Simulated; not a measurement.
# EuCuGa3, r2SCAN: a self-consistent calculation at fixed positions

Program: an electronic-structure code (development build), plane waves with its own PAW datasets. The cell is a known structure type with other elements put in, at an estimated volume. It was generated, and needn't be a real material.

## Input

Lengths are in Å, energies in eV and positions fractional. Keys for the starting density, mixing and convergence are left out.

```yaml
crystal:
  lattice:
    - [0.0, 4.26133937, 0.0]
    - [4.26133937, 0.0, 0.0]
    - [2.13066968, 2.13066968, -5.42772956]
  atoms:
    - { symbol: Eu, position: [0.1483, 0.1483, 0.7034] }
    - { symbol: Cu, position: [0.52047, 0.52047, 0.95906] }
    - { symbol: Ga, position: [0.89813, 0.39813, 0.20374] }
    - { symbol: Ga, position: [0.39813, 0.89813, 0.20374] }
    - { symbol: Ga, position: [0.74362, 0.74362, 0.51276] }
kpoints:
  mp_grid: { grid: [5, 5, 4], shift: [0.5, 0.5, 0.0] }
magnetization:
  spin_polarized: false
scf:
  occupations: { method: fermi_dirac }
  lower_state_search: standard
hamiltonian:
  pseudopotentials: { kind: paw }
  xc: r2scan
basis:
  ecutwfc: 500
```

## Result

- Free energy: -26777.3599 eV per cell, -5355.4720 eV per atom (its zero depends on the PAW datasets)
- Energy extrapolated to zero smearing: -26777.2786 eV per cell
- Valence electrons: 75
- k-points at the start of the run: 33
- Spin: not polarised

Electrons near each atom are the smooth valence density's integral over a sphere (radii in Å: Eu 1.40, Cu 1.40, Ga 1.40). The spheres may overlap, only waves up to 11 Å⁻¹ are summed, and the values aren't ionic charges.

| Atom | Electrons |
|---|---|
| Eu 1 | 14.66 |
| Cu 2 | 18.73 |
| Ga 3 | 12.05 |
| Ga 4 | 12.05 |
| Ga 5 | 12.15 |

Long-wave Fourier components of the smooth valence density, as its integral over the cell times exp(-iG·r), in electrons:

| h k l | d, Å | Re | Im |
|---|---|---|---|
| 0 0 1 | 5.428 | 7.99 | -3.32 |
| 0 1 0 | 3.967 | -9.47 | 3.00 |
| 0 1 1 | 3.967 | -9.47 | -3.00 |
| 1 0 0 | 3.967 | -9.47 | 3.00 |
| 1 0 1 | 3.967 | -9.47 | -3.00 |
| 1 1 1 | 3.013 | 15.0 | 0.00 |
| 1 -1 0 | 3.013 | 15.0 | 0.00 |
| 0 1 2 | 2.758 | -20.3 | 6.34 |
| 0 1 -1 | 2.758 | -20.3 | -6.34 |
| 1 0 2 | 2.758 | -20.3 | 6.34 |
| 1 0 -1 | 2.758 | -20.3 | -6.34 |
| 0 0 2 | 2.714 | -0.99 | -8.76 |
| 1 1 0 | 2.635 | -2.46 | -28.4 |
| 1 1 2 | 2.635 | -2.46 | 28.4 |

This state isn't known to be the ground state.
